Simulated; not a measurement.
# Sc4Si4, PBE: a self-consistent calculation at fixed positions

Program: an electronic-structure code (development build), plane waves with its own PAW datasets. The cell is a known structure type with other elements put in, then strained and with its atoms displaced. It was generated, and needn't be a real material.

## Input

Lengths are in Å, energies in eV and positions fractional. Keys for the starting density, mixing and convergence are left out.

```yaml
crystal:
  lattice:
    - [4.084095, -0.090989, 0.039112]
    - [2.177789, -6.073622, -0.011332]
    - [-0.058349, -0.030888, -6.308849]
  atoms:
    - { symbol: Sc, position: [0.49004, 0.081754, 0.751977] }
    - { symbol: Sc, position: [0.559276, 0.886524, 0.24047] }
    - { symbol: Si, position: [0.102517, 0.805862, 0.928013] }
    - { symbol: Si, position: [0.909906, 0.185521, 0.445902] }
    - { symbol: Si, position: [0.841231, 0.209965, 0.063042] }
    - { symbol: Si, position: [0.099589, 0.802231, 0.545209] }
    - { symbol: Sc, position: [0.791781, 0.546633, 0.756805] }
    - { symbol: Sc, position: [0.278656, 0.452863, 0.229539] }
kpoints:
  mp_grid: { grid: [5, 3, 3], shift: [0.5, 0.0, 0.5] }
magnetization:
  spin_polarized: false
scf:
  occupations: { method: gaussian, width: 0.0275 }
  lower_state_search: "off"
hamiltonian:
  pseudopotentials: { kind: paw }
  xc: pbe
basis:
  ecutwfc: 420
```

## Result

- Free energy: -11091.9086 eV per cell, -1386.4886 eV per atom (its zero depends on the PAW datasets)
- Energy extrapolated to zero smearing: -11091.9068 eV per cell
- Valence electrons: 60
- k-points at the start of the run: 23
- Spin: not polarised

Electrons near each atom are the smooth valence density's integral over a sphere (radii in Å: Sc 1.40, Si 1.40). The spheres may overlap, only waves up to 11 Å⁻¹ are summed, and the values aren't ionic charges.

| Atom | Electrons |
|---|---|
| Sc 1 | 9.59 |
| Sc 2 | 9.52 |
| Si 3 | 3.50 |
| Si 4 | 3.44 |
| Si 5 | 3.47 |
| Si 6 | 3.51 |
| Sc 7 | 9.52 |
| Sc 8 | 9.57 |

Long-wave Fourier components of the smooth valence density, as its integral over the cell times exp(-iG·r), in electrons:

| h k l | d, Å | Re | Im |
|---|---|---|---|
| 0 0 1 | 6.308 | 2.07 | 0.08 |
| 0 1 0 | 6.023 | 1.16 | 1.50 |
| 0 1 1 | 4.380 | 0.34 | 0.80 |
| 0 1 -1 | 4.333 | -2.79 | -1.07 |
| 1 1 0 | 3.919 | -12.5 | 2.43 |
| 1 0 0 | 3.813 | -8.50 | 2.53 |
| 1 1 -1 | 3.351 | -6.92 | 3.46 |
| 1 1 1 | 3.307 | 5.64 | -1.83 |
| 1 0 -1 | 3.294 | 8.04 | -2.67 |
| 1 0 1 | 3.233 | -10.0 | 2.57 |
| 0 0 2 | 3.154 | -22.2 | -1.52 |
| 0 2 0 | 3.012 | 11.2 | 0.95 |
| 1 2 0 | 2.929 | -0.33 | -1.96 |
| 0 1 2 | 2.806 | 1.89 | -0.27 |

This state isn't known to be the ground state.
